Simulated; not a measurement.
# CdIn, PBE: a self-consistent calculation at fixed positions

Program: an electronic-structure code (development build), plane waves with its own PAW datasets. The cell is a known structure type with other elements put in, then strained and with its atoms displaced. It was generated, and needn't be a real material.

## Input

Lengths are in Å, energies in eV and positions fractional. Keys for the starting density, mixing and convergence are left out.

```yaml
crystal:
  lattice:
    - [1.792427, 3.019063, 0.033223]
    - [-1.846959, 3.050547, 0.064263]
    - [-0.019633, -1.954642, 4.358781]
  atoms:
    - { symbol: Cd, position: [0.018826, 0.020737, 0.011422] }
    - { symbol: In, position: [0.49383, 0.514887, 0.507004] }
kpoints:
  mp_grid: { grid: [6, 6, 4], shift: [0.5, 0.0, 0.5] }
magnetization:
  spin_polarized: false
scf:
  occupations: { method: fermi_dirac }
  lower_state_search: "off"
hamiltonian:
  pseudopotentials: { kind: paw }
  xc: pbe
basis:
  ecutwfc: 420
```

## Result

- Free energy: -13852.2070 eV per cell, -6926.1035 eV per atom (its zero depends on the PAW datasets)
- Energy extrapolated to zero smearing: -13852.1945 eV per cell
- Valence electrons: 33
- k-points at the start of the run: 72
- Spin: not polarised

Electrons near each atom are the smooth valence density's integral over a sphere (radii in Å: Cd 1.40, In 1.40). The spheres may overlap, only waves up to 11 Å⁻¹ are summed, and the values aren't ionic charges.

| Atom | Electrons |
|---|---|
| Cd 1 | 18.74 |
| In 2 | 11.43 |

Long-wave Fourier components of the smooth valence density, as its integral over the cell times exp(-iG·r), in electrons:

| h k l | d, Å | Re | Im |
|---|---|---|---|
| 0 0 1 | 4.389 | 6.51 | -0.74 |
| 0 1 0 | 3.080 | 5.89 | -1.06 |
| 1 0 0 | 3.016 | 5.83 | -1.89 |
| 1 1 -1 | 2.936 | 5.64 | -2.26 |
| 0 1 -1 | 2.804 | 19.8 | -1.10 |
| 1 0 -1 | 2.800 | 19.8 | -0.01 |
| 1 1 0 | 2.788 | 19.4 | -3.53 |
| 0 1 1 | 2.309 | 16.3 | -2.95 |
| 1 0 1 | 2.258 | 15.9 | -2.03 |
| 1 1 -2 | 2.196 | 15.6 | -0.90 |
| 0 0 2 | 2.195 | 15.4 | -1.93 |
| 1 1 1 | 2.020 | 4.08 | -2.47 |
| 1 0 -2 | 2.004 | 4.54 | -0.36 |
| 0 1 -2 | 1.989 | 4.47 | 0.15 |

This state isn't known to be the ground state.
